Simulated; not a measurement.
# S6Cu3Cr3, a composed functional: a self-consistent calculation at fixed positions

Program: an electronic-structure code (development build), plane waves with its own PAW datasets. The cell is a slab in vacuum. It was generated, and needn't be a real material.

## Input

Lengths are in Å, energies in eV and positions fractional. Keys for the starting density, mixing and convergence are left out.

```yaml
crystal:
  lattice:
    - [6.538609, 0.0, 0.0]
    - [-0.83716, 3.243429, 0.0]
    - [0.0, 0.0, 19.614838]
  atoms:
    - { symbol: S, position: [0.172576, 0.889031, 0.02165] }
    - { symbol: S, position: [0.11395, 0.23231, 0.188225] }
    - { symbol: S, position: [0.965488, 0.651202, 0.341534] }
    - { symbol: S, position: [0.643363, 0.532821, 0.114389] }
    - { symbol: S, position: [0.641744, 0.977575, 0.283248] }
    - { symbol: S, position: [0.537019, 0.413215, 0.447165] }
    - { symbol: Cu, position: [0.524471, 0.029887, 0.053162] }
    - { symbol: Cu, position: [0.44297, 0.369911, 0.212347] }
    - { symbol: Cu, position: [0.35776, 0.866403, 0.354484] }
    - { symbol: Cr, position: [0.959142, 0.175147, 0.070713] }
    - { symbol: Cr, position: [0.85831, 0.625044, 0.229653] }
    - { symbol: Cr, position: [0.795461, 0.096141, 0.390592] }
kpoints:
  mp_grid: { grid: [3, 6, 1], shift: [0.0, 0.5, 0.0] }
magnetization:
  spin_polarized: false
scf:
  occupations: { method: cold, width: 0.0477 }
  lower_state_search: "off"
hamiltonian:
  pseudopotentials: { kind: paw }
  xc:
    exchange: { pbe: { weight: 1.0, kappa: 0.472, mu: 0.1262 } }
    correlation: { pbe: { weight: 1.0, beta: 0.0641 } }
basis:
  ecutwfc: 420
```

## Result

- Free energy: -35068.5495 eV per cell, -2922.3791 eV per atom (its zero depends on the PAW datasets)
- Energy extrapolated to zero smearing: -35068.5473 eV per cell
- Valence electrons: 135
- k-points at the start of the run: 9
- Spin: not polarised

Electrons near each atom are the smooth valence density's integral over a sphere (radii in Å: S 1.32, Cu 1.40, Cr 1.40). The spheres may overlap, only waves up to 11 Å⁻¹ are summed, and the values aren't ionic charges.

| Atom | Electrons |
|---|---|
| S 1 | 5.35 |
| S 2 | 5.37 |
| S 3 | 5.60 |
| S 4 | 5.53 |
| S 5 | 5.53 |
| S 6 | 5.08 |
| Cu 7 | 18.78 |
| Cu 8 | 18.71 |
| Cu 9 | 18.30 |
| Cr 10 | 13.25 |
| Cr 11 | 13.51 |
| Cr 12 | 13.57 |

Long-wave Fourier components of the smooth valence density, as the integral over the cell of the density times exp(-iG·r), in electrons:

| h k l | d, Å | Re | Im |
|---|---|---|---|
| 0 0 1 | 19.615 | 16.8 | -90.6 |
| 0 0 2 | 9.807 | -9.39 | -2.82 |
| 0 0 3 | 6.538 | 20.9 | -25.2 |
| 1 0 0 | 6.331 | -21.8 | 9.89 |
| 1 0 1 | 6.025 | 6.07 | 13.4 |
| 1 0 -1 | 6.025 | -6.77 | -14.9 |
| 1 0 2 | 5.319 | 3.41 | 1.59 |
| 1 0 -2 | 5.319 | -1.77 | 2.00 |
| 0 0 4 | 4.904 | -3.37 | -13.8 |
| 1 0 3 | 4.548 | 4.67 | -2.04 |
| 1 0 -3 | 4.548 | -8.19 | -7.21 |
| 0 0 5 | 3.923 | 24.8 | -21.5 |
| 1 0 4 | 3.877 | -4.96 | 1.75 |
| 1 0 -4 | 3.877 | -2.54 | 0.84 |

This state isn't known to be the ground state. Spin polarisation was switched off, and a magnetic state may lie much lower.
